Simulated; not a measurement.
# Ba2O4Cl2Ge2, PBE: a self-consistent calculation at fixed positions

Program: an electronic-structure code (development build), plane waves with its own PAW datasets. The cell is a known structure type with other elements put in, at an estimated volume. It was generated, and needn't be a real material.

## Input

Lengths are in Å, energies in eV and positions fractional. Keys for the starting density, mixing and convergence are left out.

```yaml
crystal:
  lattice:
    - [5.608838, 0.0, 0.0]
    - [2.804419, -6.133857, 0.0]
    - [0.0, 0.0, -5.287593]
  atoms:
    - { symbol: Ba, position: [0.8711, 0.2578, 0.75] }
    - { symbol: Ba, position: [0.1289, 0.7422, 0.25] }
    - { symbol: O, position: [0.2839, 0.0, 0.0] }
    - { symbol: O, position: [0.7161, 0.0, 0.5] }
    - { symbol: O, position: [0.7161, 0.0, 0.0] }
    - { symbol: O, position: [0.2839, 0.0, 0.5] }
    - { symbol: Cl, position: [0.2468, 0.5064, 0.75] }
    - { symbol: Cl, position: [0.7532, 0.4936, 0.25] }
    - { symbol: Ge, position: [0.5694, 0.8612, 0.75] }
    - { symbol: Ge, position: [0.4306, 0.1388, 0.25] }
kpoints:
  mp_grid: { grid: [4, 3, 4], shift: [0.5, 0.5, 0.0] }
magnetization:
  spin_polarized: false
scf:
  occupations: { method: methfessel_paxton, width: 0.202 }
  lower_state_search: "off"
hamiltonian:
  pseudopotentials: { kind: paw }
  xc: pbe
basis:
  ecutwfc: 420
```

## Result

- Free energy: -24926.3437 eV per cell, -2492.6344 eV per atom (its zero depends on the PAW datasets)
- Energy extrapolated to zero smearing: -24926.3397 eV per cell
- Valence electrons: 86
- k-points at the start of the run: 18
- Spin: not polarised

Electrons near each atom are the smooth valence density's integral over a sphere (radii in Å: Ba 1.40, O 0.95, Cl 1.28, Ge 1.40). The spheres may overlap, only waves up to 11 Å⁻¹ are summed, and the values aren't ionic charges.

| Atom | Electrons |
|---|---|
| Ba 1 | 7.45 |
| Ba 2 | 7.45 |
| O 3 | 5.67 |
| O 4 | 5.67 |
| O 5 | 5.67 |
| O 6 | 5.67 |
| Cl 7 | 6.26 |
| Cl 8 | 6.26 |
| Ge 9 | 13.27 |
| Ge 10 | 13.27 |

Long-wave Fourier components of the smooth valence density, as its integral over the cell times exp(-iG·r), in electrons:

| h k l | d, Å | Re | Im |
|---|---|---|---|
| 0 1 0 | 6.134 | 26.0 | 0.00 |
| 1 0 0 | 5.101 | -16.8 | 0.00 |
| 1 1 0 | 5.101 | -16.8 | 0.00 |
| 0 1 1 | 4.005 | -6.49 | 0.00 |
| 0 1 -1 | 4.005 | 6.49 | 0.00 |
| 1 0 1 | 3.671 | -6.80 | 0.00 |
| 1 0 -1 | 3.671 | 6.80 | 0.00 |
| 1 1 1 | 3.671 | 6.80 | 0.00 |
| 1 1 -1 | 3.671 | -6.80 | 0.00 |
| 1 2 0 | 3.304 | -15.8 | 0.00 |
| 1 -1 0 | 3.304 | -15.8 | 0.00 |
| 0 2 0 | 3.067 | 15.0 | 0.00 |
| 2 1 0 | 2.804 | 15.2 | 0.00 |
| 1 2 1 | 2.802 | 28.1 | 0.00 |

This state isn't known to be the ground state.
